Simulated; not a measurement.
# Cu2Sc2O4, r2SCAN: a self-consistent calculation at fixed positions

Program: an electronic-structure code (development build), plane waves with its own PAW datasets. The cell matches entry 4000156 of the Crystallography Open Database, at 1.048 times its volume per atom.

## Input

Lengths are in Å, energies in eV and positions fractional. Keys for the starting density, mixing and convergence are left out.

```yaml
crystal:
  lattice:
    - [3.26499145, 0.0, 0.0]
    - [-1.63249572, 2.82757035, 0.0]
    - [0.0, 0.0, 11.56418002]
  atoms:
    - { symbol: Cu, position: [0.3333, 0.6667, 0.25] }
    - { symbol: Cu, position: [0.6666, 0.3333, 0.75] }
    - { symbol: Sc, position: [0.0, 0.0, 0.5] }
    - { symbol: Sc, position: [0.0, 0.0, 0.0] }
    - { symbol: O, position: [0.3333, 0.6667, 0.08928] }
    - { symbol: O, position: [0.6666, 0.3333, 0.58928] }
    - { symbol: O, position: [0.3333, 0.6667, 0.41072] }
    - { symbol: O, position: [0.6667, 0.3334, 0.91072] }
kpoints:
  mp_grid: { grid: [6, 6, 2], shift: [0.0, 0.0, 0.5] }
magnetization:
  spin_polarized: false
scf:
  occupations: { method: fermi_dirac }
hamiltonian:
  pseudopotentials: { kind: paw }
  xc: r2scan
basis:
  ecutwfc: 500
```

## Result

- Free energy: -19828.2444 eV per cell, -2478.5305 eV per atom (its zero depends on the PAW datasets)
- Energy extrapolated to zero smearing: -19828.2444 eV per cell
- Valence electrons: 84
- k-points at the start of the run: 36
- Spin: not polarised

Electrons near each atom are the smooth valence density's integral over a sphere (radii in Å: Cu 1.40, Sc 1.40, O 0.95). The spheres may overlap, only waves up to 11 Å⁻¹ are summed, and the values aren't ionic charges.

| Atom | Electrons |
|---|---|
| Cu 1 | 18.87 |
| Cu 2 | 18.87 |
| Sc 3 | 9.80 |
| Sc 4 | 9.80 |
| O 5 | 5.77 |
| O 6 | 5.77 |
| O 7 | 5.77 |
| O 8 | 5.77 |

Long-wave Fourier components of the smooth valence density, as its integral over the cell times exp(-iG·r), in electrons:

| h k l | d, Å | Re | Im |
|---|---|---|---|
| 0 0 2 | 5.782 | -7.07 | 0.00 |
| 0 0 4 | 2.891 | 29.9 | 0.00 |
| 0 1 0 | 2.828 | -11.0 | 0.00 |
| 1 0 0 | 2.828 | -11.0 | -0.01 |
| 1 -1 0 | 2.828 | -11.0 | -0.01 |
| 0 1 1 | 2.747 | 32.0 | 0.00 |
| 0 1 -1 | 2.747 | -32.0 | 0.00 |
| 1 0 1 | 2.747 | -32.0 | -0.01 |
| 1 0 -1 | 2.747 | 32.0 | 0.01 |
| 1 -1 1 | 2.747 | 32.0 | 0.01 |
| 1 -1 -1 | 2.747 | -32.0 | -0.01 |
| 0 1 2 | 2.540 | 20.7 | 0.00 |
| 0 1 -2 | 2.540 | 20.7 | 0.00 |
| 1 0 2 | 2.540 | 20.7 | 0.01 |

This state isn't known to be the ground state.
